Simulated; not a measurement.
# Ce2O2Se, a composed functional: a self-consistent calculation at fixed positions

Program: an electronic-structure code (development build), plane waves with its own PAW datasets. The cell is a known structure type with other elements put in, at an estimated volume. It was generated, and needn't be a real material.

## Input

Lengths are in Å, energies in eV and positions fractional. Keys for the starting density, mixing and convergence are left out.

```yaml
crystal:
  lattice:
    - [4.017576, 0.0, 0.0]
    - [-2.008788, 3.479324, 0.0]
    - [0.0, 0.0, 6.950141]
  atoms:
    - { symbol: Ce, position: [0.33333, 0.66666, 0.2783] }
    - { symbol: Ce, position: [0.66666, 0.33333, 0.7217] }
    - { symbol: O, position: [0.33333, 0.66666, 0.642] }
    - { symbol: O, position: [0.66666, 0.33333, 0.358] }
    - { symbol: Se, position: [0.0, 0.0, 0.0] }
kpoints:
  mp_grid: { grid: [3, 3, 2], shift: [0, 0, 0] }
magnetization:
  spin_polarized: false
scf:
  occupations: { method: cold, width: 0.01 }
hamiltonian:
  pseudopotentials: { kind: paw }
  xc:
    exchange: pbe
    correlation: pbe
    exx: { coeff: 0.455, omega: 0.232 }
basis:
  ecutwfc: 420
```

## Result

The hybrid ran on the mesh above. Its free energy and density were then corrected to a 5×5×3 mesh, by adding the change that a PBE run showed between the two meshes.

- Free energy: -19778.0066 eV per cell, -3955.6013 eV per atom (its zero depends on the PAW datasets)
- Valence electrons: 52
- Spin: not polarised

Electrons near each atom are the smooth valence density's integral over a sphere (radii in Å: Ce 1.40, O 0.95, Se 1.40). The spheres may overlap, only waves up to 11 Å⁻¹ are summed, and the values aren't ionic charges.

| Atom | Electrons |
|---|---|
| Ce 1 | 9.19 |
| Ce 2 | 9.19 |
| O 3 | 5.73 |
| O 4 | 5.73 |
| Se 5 | 15.23 |

Long-wave Fourier components of the smooth valence density, as its integral over the cell times exp(-iG·r), in electrons:

| h k l | d, Å | Re | Im |
|---|---|---|---|
| 0 0 1 | 6.950 | 4.21 | 0.00 |
| 0 1 0 | 3.479 | 1.39 | 0.03 |
| 1 0 0 | 3.479 | 1.39 | 0.03 |
| 1 -1 0 | 3.479 | 1.40 | 0.00 |
| 0 0 2 | 3.475 | -0.75 | 0.00 |
| 0 1 1 | 3.111 | 16.8 | -0.04 |
| 0 1 -1 | 3.111 | 13.2 | 0.01 |
| 1 0 1 | 3.111 | 13.2 | 0.01 |
| 1 0 -1 | 3.111 | 16.8 | -0.04 |
| 1 -1 1 | 3.111 | 16.8 | 0.00 |
| 1 -1 -1 | 3.111 | 13.2 | 0.00 |
| 0 1 2 | 2.459 | 17.8 | -0.02 |
| 0 1 -2 | 2.459 | 8.10 | -0.04 |
| 1 0 2 | 2.459 | 8.10 | -0.04 |

A later search on this cell and these settings reached a lower state, so the state above isn't the ground state.
